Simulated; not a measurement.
# AsH3, BLYP: a self-consistent calculation at fixed positions

Program: an electronic-structure code (development build), plane waves with its own PAW datasets. The system is an isolated atom, molecule or cluster in a periodic box.

## Input

Lengths are in Å, energies in eV and positions fractional. Keys for the starting density, mixing and convergence are left out.

```yaml
crystal:
  lattice:
    - [12.500272, 0.0, 0.0]
    - [0.0, 13.289569, 0.0]
    - [0.0, 0.0, 13.099788]
  atoms:
    - { symbol: As, position: [0.533197471, 0.497996152, 0.466323359] }
    - { symbol: H, position: [0.449991193, 0.423265221, 0.429397208] }
    - { symbol: H, position: [0.456549294, 0.576734779, 0.501960565] }
    - { symbol: H, position: [0.550008807, 0.451262036, 0.570602792] }
kpoints:
  mp_grid: { grid: [1, 1, 1], shift: [0.0, 0.0, 0.0] }
magnetization:
  spin_polarized: false
scf:
  occupations: { method: fermi_dirac, width: 0.0635 }
  lower_state_search: "off"
hamiltonian:
  pseudopotentials: { kind: paw }
  xc: blyp
basis:
  ecutwfc: 420
```

## Result

- Free energy: -4914.2236 eV per cell, -1228.5559 eV per atom (its zero depends on the PAW datasets)
- Energy extrapolated to zero smearing: -4914.2236 eV per cell
- Valence electrons: 18
- k-points at the start of the run: 1
- Spin: not polarised

Electrons near each atom are the smooth valence density's integral over a sphere (radii in Å: As 1.40, H 0.66). The spheres may overlap, only waves up to 11 Å⁻¹ are summed, and the values aren't ionic charges.

| Atom | Electrons |
|---|---|
| As 1 | 14.48 |
| H 2 | 0.70 |
| H 3 | 0.72 |
| H 4 | 0.71 |

Long-wave Fourier components of the smooth valence density, as its integral over the cell times exp(-iG·r), in electrons:

| h k l | d, Å | Re | Im |
|---|---|---|---|
| 0 1 0 | 13.290 | -17.3 | -0.48 |
| 0 0 1 | 13.100 | -17.0 | -3.07 |
| 1 0 0 | 12.500 | -17.0 | 2.77 |
| 0 1 1 | 9.329 | 16.3 | 3.36 |
| 0 1 -1 | 9.329 | 16.5 | -2.58 |
| 1 1 0 | 9.105 | 16.5 | -2.31 |
| 1 -1 0 | 9.105 | 16.3 | -3.20 |
| 1 0 1 | 9.043 | 16.5 | 0.28 |
| 1 0 -1 | 9.043 | 15.7 | -5.53 |
| 1 1 1 | 7.477 | -15.9 | -0.47 |
| 1 1 -1 | 7.477 | -15.3 | 4.97 |
| 1 -1 1 | 7.477 | -15.9 | 0.06 |
| 1 -1 -1 | 7.477 | -14.9 | 5.89 |
| 0 2 0 | 6.645 | 15.4 | 0.86 |

This state isn't known to be the ground state.
